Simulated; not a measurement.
# CaTe2Ni6, PBE: a self-consistent calculation at fixed positions

Program: an electronic-structure code (development build), plane waves with its own PAW datasets. The cell is a known structure type with other elements put in, then strained and with its atoms displaced. It was generated, and needn't be a real material.

## Input

Lengths are in Å, energies in eV and positions fractional. Keys for the starting density, mixing and convergence are left out.

```yaml
crystal:
  lattice:
    - [5.605837, 0.116106, 0.247028]
    - [-2.702367, 4.702109, -0.036892]
    - [0.236733, 0.095854, 5.396672]
  atoms:
    - { symbol: Ca, position: [0.000823, 0.005329, 0.001714] }
    - { symbol: Te, position: [0.335773, 0.662499, 0.494648] }
    - { symbol: Te, position: [0.673589, 0.329154, 0.502976] }
    - { symbol: Ni, position: [0.365389, 0.997028, 0.287172] }
    - { symbol: Ni, position: [0.00091, 0.379053, 0.282341] }
    - { symbol: Ni, position: [0.622674, 0.617711, 0.290512] }
    - { symbol: Ni, position: [0.002423, 0.628494, 0.717246] }
    - { symbol: Ni, position: [0.623206, 0.997479, 0.711487] }
    - { symbol: Ni, position: [0.376869, 0.376491, 0.708204] }
kpoints:
  mp_grid: { grid: [4, 4, 4], shift: [0.0, 0.5, 0.5] }
magnetization:
  spin_polarized: false
scf:
  occupations: { method: fermi_dirac }
  lower_state_search: "off"
hamiltonian:
  pseudopotentials: { kind: paw }
  xc: pbe
basis:
  ecutwfc: 420
```

## Result

- Free energy: -50797.7035 eV per cell, -5644.1893 eV per atom (its zero depends on the PAW datasets)
- Energy extrapolated to zero smearing: -50797.6380 eV per cell
- Valence electrons: 150
- k-points at the start of the run: 32
- Spin: not polarised

Electrons near each atom are the smooth valence density's integral over a sphere (radii in Å: Ca 1.40, Te 1.40, Ni 1.38). The spheres may overlap, only waves up to 11 Å⁻¹ are summed, and the values aren't ionic charges.

| Atom | Electrons |
|---|---|
| Ca 1 | 8.82 |
| Te 2 | 16.13 |
| Te 3 | 16.12 |
| Ni 4 | 18.20 |
| Ni 5 | 18.46 |
| Ni 6 | 18.68 |
| Ni 7 | 18.29 |
| Ni 8 | 18.36 |
| Ni 9 | 18.62 |

Long-wave Fourier components of the smooth valence density, as its integral over the cell times exp(-iG·r), in electrons:

| h k l | d, Å | Re | Im |
|---|---|---|---|
| 0 0 1 | 5.379 | -41.2 | -0.36 |
| 1 0 0 | 4.902 | -17.8 | -0.84 |
| 0 1 0 | 4.755 | -18.9 | 0.08 |
| 1 -1 0 | 4.736 | -18.1 | -0.31 |
| 1 0 1 | 3.804 | 20.6 | -0.80 |
| 1 -1 1 | 3.659 | 18.8 | -0.36 |
| 0 1 1 | 3.623 | 19.8 | 0.87 |
| 0 1 -1 | 3.505 | 19.8 | -0.85 |
| 1 0 -1 | 3.466 | 21.7 | 0.54 |
| 1 -1 -1 | 3.458 | 18.7 | -0.09 |
| 1 1 0 | 2.805 | -12.6 | -0.58 |
| 2 -1 0 | 2.793 | -15.9 | -1.22 |
| 1 -2 0 | 2.712 | -14.6 | -0.45 |
| 0 0 2 | 2.689 | -46.8 | -0.29 |

This state isn't known to be the ground state.
